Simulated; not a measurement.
# Ge4Eu3Rb4, r2SCAN: a self-consistent calculation at fixed positions

Program: an electronic-structure code (development build), plane waves with its own PAW datasets. The cell is a known structure type with other elements put in, at an estimated volume. It was generated, and needn't be a real material.

## Input

Lengths are in Å, energies in eV and positions fractional. Keys for the starting density, mixing and convergence are left out.

```yaml
crystal:
  lattice:
    - [0.0, 8.367026, 0.0]
    - [4.947428, 0.0, 0.0]
    - [2.473714, 4.183513, -8.276942]
  atoms:
    - { symbol: Ge, position: [0.213, 0.213, 0.574] }
    - { symbol: Ge, position: [0.787, 0.787, 0.426] }
    - { symbol: Eu, position: [0.374, 0.874, 0.252] }
    - { symbol: Eu, position: [0.626, 0.126, 0.748] }
    - { symbol: Ge, position: [0.687, 0.5, 0.0] }
    - { symbol: Ge, position: [0.313, 0.5, 0.0] }
    - { symbol: Rb, position: [0.377, 0.672, 0.656] }
    - { symbol: Rb, position: [0.967, 0.672, 0.656] }
    - { symbol: Rb, position: [0.623, 0.328, 0.344] }
    - { symbol: Rb, position: [0.033, 0.328, 0.344] }
    - { symbol: Eu, position: [0.0, 0.0, 0.0] }
kpoints:
  mp_grid: { grid: [3, 4, 2], shift: [0.0, 0.5, 0.5] }
magnetization:
  spin_polarized: false
scf:
  occupations: { method: fermi_dirac, width: 0.0308 }
  lower_state_search: standard
hamiltonian:
  pseudopotentials: { kind: paw }
  xc: r2scan
basis:
  ecutwfc: 500
```

## Result

- Free energy: -56637.5054 eV per cell, -5148.8641 eV per atom (its zero depends on the PAW datasets)
- Energy extrapolated to zero smearing: -56637.4625 eV per cell
- Valence electrons: 143
- k-points at the start of the run: 12
- Spin: not polarised

Electrons near each atom are the smooth valence density's integral over a sphere (radii in Å: Ge 1.40, Eu 1.40, Rb 1.40). The spheres may overlap, only waves up to 11 Å⁻¹ are summed, and the values aren't ionic charges.

| Atom | Electrons |
|---|---|
| Ge 1 | 12.88 |
| Ge 2 | 12.88 |
| Eu 3 | 14.64 |
| Eu 4 | 14.64 |
| Ge 5 | 12.72 |
| Ge 6 | 12.72 |
| Rb 7 | 7.62 |
| Rb 8 | 7.62 |
| Rb 9 | 7.62 |
| Rb 10 | 7.62 |
| Eu 11 | 14.56 |

Long-wave Fourier components of the smooth valence density, as its integral over the cell times exp(-iG·r), in electrons:

| h k l | d, Å | Re | Im |
|---|---|---|---|
| 0 0 1 | 8.277 | 0.10 | 0.00 |
| 1 0 0 | 7.467 | -6.14 | 0.00 |
| 1 0 1 | 7.467 | -6.14 | 0.00 |
| 0 1 0 | 4.740 | 1.01 | 0.00 |
| 0 1 1 | 4.740 | 1.01 | 0.00 |
| 1 0 2 | 4.606 | -0.19 | 0.00 |
| 1 0 -1 | 4.606 | -0.19 | 0.00 |
| 1 1 1 | 4.259 | 13.3 | 0.00 |
| 1 -1 0 | 4.259 | 13.3 | 0.00 |
| 2 0 1 | 4.184 | 23.9 | 0.00 |
| 0 0 2 | 4.138 | 15.7 | 0.00 |
| 1 1 0 | 3.787 | 3.77 | 0.00 |
| 1 1 2 | 3.787 | 3.77 | 0.00 |
| 1 -1 1 | 3.787 | 3.77 | 0.00 |

This state isn't known to be the ground state.
